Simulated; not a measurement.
# Br2Rb2F8, PBE: a self-consistent calculation at fixed positions

Program: an electronic-structure code (development build), plane waves with its own PAW datasets. The cell is strained, with displaced atoms. It was generated, and needn't be a real material.

## Input

Lengths are in Å, energies in eV and positions fractional. Keys for the starting density, mixing and convergence are left out.

```yaml
crystal:
  lattice:
    - [-0.012932, 6.186132, 0.005244]
    - [6.191237, -0.012932, 0.001435]
    - [3.087847, 3.081827, -5.630105]
  atoms:
    - { symbol: Br, position: [0.535097, 0.977215, 0.968233] }
    - { symbol: Br, position: [0.975508, 0.468404, 0.04778] }
    - { symbol: Rb, position: [0.20395, 0.245401, 0.54029] }
    - { symbol: Rb, position: [0.744911, 0.736215, 0.521871] }
    - { symbol: F, position: [0.762209, 0.273939, 0.769574] }
    - { symbol: F, position: [0.258745, 0.468201, 0.776721] }
    - { symbol: F, position: [0.469756, 0.980782, 0.753356] }
    - { symbol: F, position: [0.979189, 0.774554, 0.777868] }
    - { symbol: F, position: [0.781314, 0.554093, 0.227319] }
    - { symbol: F, position: [0.264054, 0.722584, 0.224408] }
    - { symbol: F, position: [0.016167, 0.243073, 0.224556] }
    - { symbol: F, position: [0.528214, 0.080541, 0.194573] }
kpoints:
  mp_grid: { grid: [4, 4, 3], shift: [0.5, 0.5, 0.5] }
magnetization:
  spin_polarized: false
scf:
  occupations: { method: fermi_dirac }
  lower_state_search: "off"
hamiltonian:
  pseudopotentials: { kind: paw }
  xc: pbe
basis:
  ecutwfc: 420
```

## Result

- Free energy: -18560.8303 eV per cell, -1546.7359 eV per atom (its zero depends on the PAW datasets)
- Energy extrapolated to zero smearing: -18560.8303 eV per cell
- Valence electrons: 88
- k-points at the start of the run: 24
- Spin: not polarised

Electrons near each atom are the smooth valence density's integral over a sphere (radii in Å: Br 1.40, Rb 1.40, F 0.96). The spheres may overlap, only waves up to 11 Å⁻¹ are summed, and the values aren't ionic charges.

| Atom | Electrons |
|---|---|
| Br 1 | 7.18 |
| Br 2 | 8.78 |
| Rb 3 | 7.50 |
| Rb 4 | 7.48 |
| F 5 | 6.74 |
| F 6 | 6.70 |
| F 7 | 6.77 |
| F 8 | 6.70 |
| F 9 | 6.87 |
| F 10 | 6.70 |
| F 11 | 6.95 |
| F 12 | 6.67 |

Long-wave Fourier components of the smooth valence density, as its integral over the cell times exp(-iG·r), in electrons:

| h k l | d, Å | Re | Im |
|---|---|---|---|
| 0 0 1 | 5.633 | 4.86 | 2.84 |
| 0 1 0 | 5.427 | -1.54 | -1.73 |
| 1 0 0 | 5.426 | 2.72 | 1.86 |
| 0 1 1 | 5.425 | 0.56 | 2.85 |
| 1 0 1 | 5.419 | -0.37 | -1.24 |
| 1 -1 0 | 4.385 | -15.8 | 1.46 |
| 1 1 1 | 4.367 | -13.3 | 2.56 |
| 1 -1 -1 | 3.462 | -18.4 | -3.20 |
| 1 -1 1 | 3.459 | -18.4 | 2.73 |
| 1 1 0 | 3.454 | -18.4 | -0.72 |
| 1 1 2 | 3.449 | -18.3 | 3.22 |
| 1 0 -1 | 3.213 | -2.30 | 2.44 |
| 0 1 -1 | 3.212 | 0.43 | -3.54 |
| 0 1 2 | 3.210 | -1.32 | 0.90 |

This state isn't known to be the ground state.
